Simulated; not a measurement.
# P2Ni2Y, PBE: a self-consistent calculation at fixed positions

Program: an electronic-structure code (development build), plane waves with its own PAW datasets. The cell is strained, with displaced atoms. It was generated, and needn't be a real material.

## Input

Lengths are in Å, energies in eV and positions fractional. Keys for the starting density, mixing and convergence are left out.

```yaml
crystal:
  lattice:
    - [0.016755, 3.82361, -0.003453]
    - [3.80906, 0.016755, 0.002754]
    - [1.909578, 1.924357, -4.615795]
  atoms:
    - { symbol: P, position: [0.402865, 0.348846, 0.22765] }
    - { symbol: P, position: [0.630749, 0.612286, 0.773883] }
    - { symbol: Ni, position: [0.756726, 0.197554, 0.499628] }
    - { symbol: Ni, position: [0.230086, 0.731707, 0.515214] }
    - { symbol: "Y", position: [0.978863, 0.024667, 0.003158] }
kpoints:
  mp_grid: { grid: [5, 5, 4], shift: [0.0, 0.5, 0.0] }
magnetization:
  spin_polarized: false
scf:
  occupations: { method: fermi_dirac }
  lower_state_search: "off"
hamiltonian:
  pseudopotentials: { kind: paw }
  xc: pbe
basis:
  ecutwfc: 420
```

## Result

- Free energy: -17043.8964 eV per cell, -3408.7793 eV per atom (its zero depends on the PAW datasets)
- Energy extrapolated to zero smearing: -17043.8714 eV per cell
- Valence electrons: 57
- k-points at the start of the run: 51
- Spin: not polarised

Electrons near each atom are the smooth valence density's integral over a sphere (radii in Å: P 1.39, Ni 1.38, Y 1.40). The spheres may overlap, only waves up to 11 Å⁻¹ are summed, and the values aren't ionic charges.

| Atom | Electrons |
|---|---|
| P 1 | 5.30 |
| P 2 | 5.46 |
| Ni 3 | 18.27 |
| Ni 4 | 18.25 |
| Y 5 | 9.15 |

Long-wave Fourier components of the smooth valence density, as its integral over the cell times exp(-iG·r), in electrons:

| h k l | d, Å | Re | Im |
|---|---|---|---|
| 0 0 1 | 4.615 | -23.0 | 1.33 |
| 1 0 1 | 3.535 | 1.60 | 1.14 |
| 1 0 0 | 3.530 | 5.09 | 1.34 |
| 0 1 0 | 3.523 | 6.06 | -0.70 |
| 0 1 1 | 3.519 | -2.27 | -2.39 |
| 1 1 1 | 2.710 | -17.8 | -5.78 |
| 1 -1 0 | 2.687 | -17.9 | 5.25 |
| 1 0 2 | 2.399 | 4.50 | 0.27 |
| 0 1 -1 | 2.395 | 3.64 | -0.76 |
| 1 0 -1 | 2.395 | 1.62 | 0.20 |
| 0 1 2 | 2.392 | 9.42 | -0.02 |
| 1 1 2 | 2.337 | 27.3 | 3.77 |
| 1 1 0 | 2.337 | 26.6 | 6.11 |
| 1 -1 1 | 2.324 | 26.3 | -4.30 |

This state isn't known to be the ground state.
